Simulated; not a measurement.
# Ru2, r2SCAN: a self-consistent calculation at fixed positions

Program: an electronic-structure code (development build), plane waves with its own PAW datasets. The system is an isolated atom, molecule or cluster in a periodic box.

## Input

Lengths are in Å, energies in eV and positions fractional. Keys for the starting density, mixing and convergence are left out.

```yaml
crystal:
  lattice:
    - [13.247564, 0.0, 0.0]
    - [0.0, 12.246311, 0.0]
    - [0.0, 0.0, 12.324948]
  atoms:
    - { symbol: Ru, position: [0.774736, 0.91053, 0.370934] }
    - { symbol: Ru, position: [0.654448, 0.700779, 0.433142] }
kpoints:
  mp_grid: { grid: [1, 1, 1], shift: [0.0, 0.0, 0.0] }
magnetization:
  spin_polarized: false
scf:
  occupations: { method: fermi_dirac }
  lower_state_search: "off"
hamiltonian:
  pseudopotentials: { kind: paw }
  xc: r2scan
basis:
  ecutwfc: 500
```

## Result

- Free energy: -11765.7805 eV per cell, -5882.8902 eV per atom (its zero depends on the PAW datasets)
- Energy extrapolated to zero smearing: -11765.3329 eV per cell
- Valence electrons: 32
- k-points at the start of the run: 1
- Spin: not polarised

Electrons near each atom are the smooth valence density's integral over a sphere (radii in Å: Ru 1.40). The spheres may overlap, only waves up to 11 Å⁻¹ are summed, and the values aren't ionic charges.

| Atom | Electrons |
|---|---|
| Ru 1 | 14.53 |
| Ru 2 | 14.53 |

Long-wave Fourier components of the smooth valence density, as its integral over the cell times exp(-iG·r), in electrons:

| h k l | d, Å | Re | Im |
|---|---|---|---|
| 1 0 0 | 13.248 | -6.38 | 28.2 |
| 0 0 1 | 12.325 | -24.7 | -17.5 |
| 0 1 0 | 12.246 | 8.40 | 23.0 |
| 1 0 1 | 9.024 | 21.9 | -19.7 |
| 1 0 -1 | 9.024 | -9.68 | -23.4 |
| 1 1 0 | 8.993 | -15.4 | 1.97 |
| 1 -1 0 | 8.993 | 24.2 | 15.6 |
| 0 1 1 | 8.687 | 7.02 | -25.8 |
| 0 1 -1 | 8.687 | -16.2 | -11.2 |
| 1 1 1 | 7.264 | 17.2 | 9.13 |
| 1 1 -1 | 7.264 | 7.30 | -6.71 |
| 1 -1 1 | 7.264 | -9.65 | -23.9 |
| 1 -1 -1 | 7.264 | -28.9 | 1.25 |
| 2 0 0 | 6.624 | -18.8 | -8.96 |

This state isn't known to be the ground state.
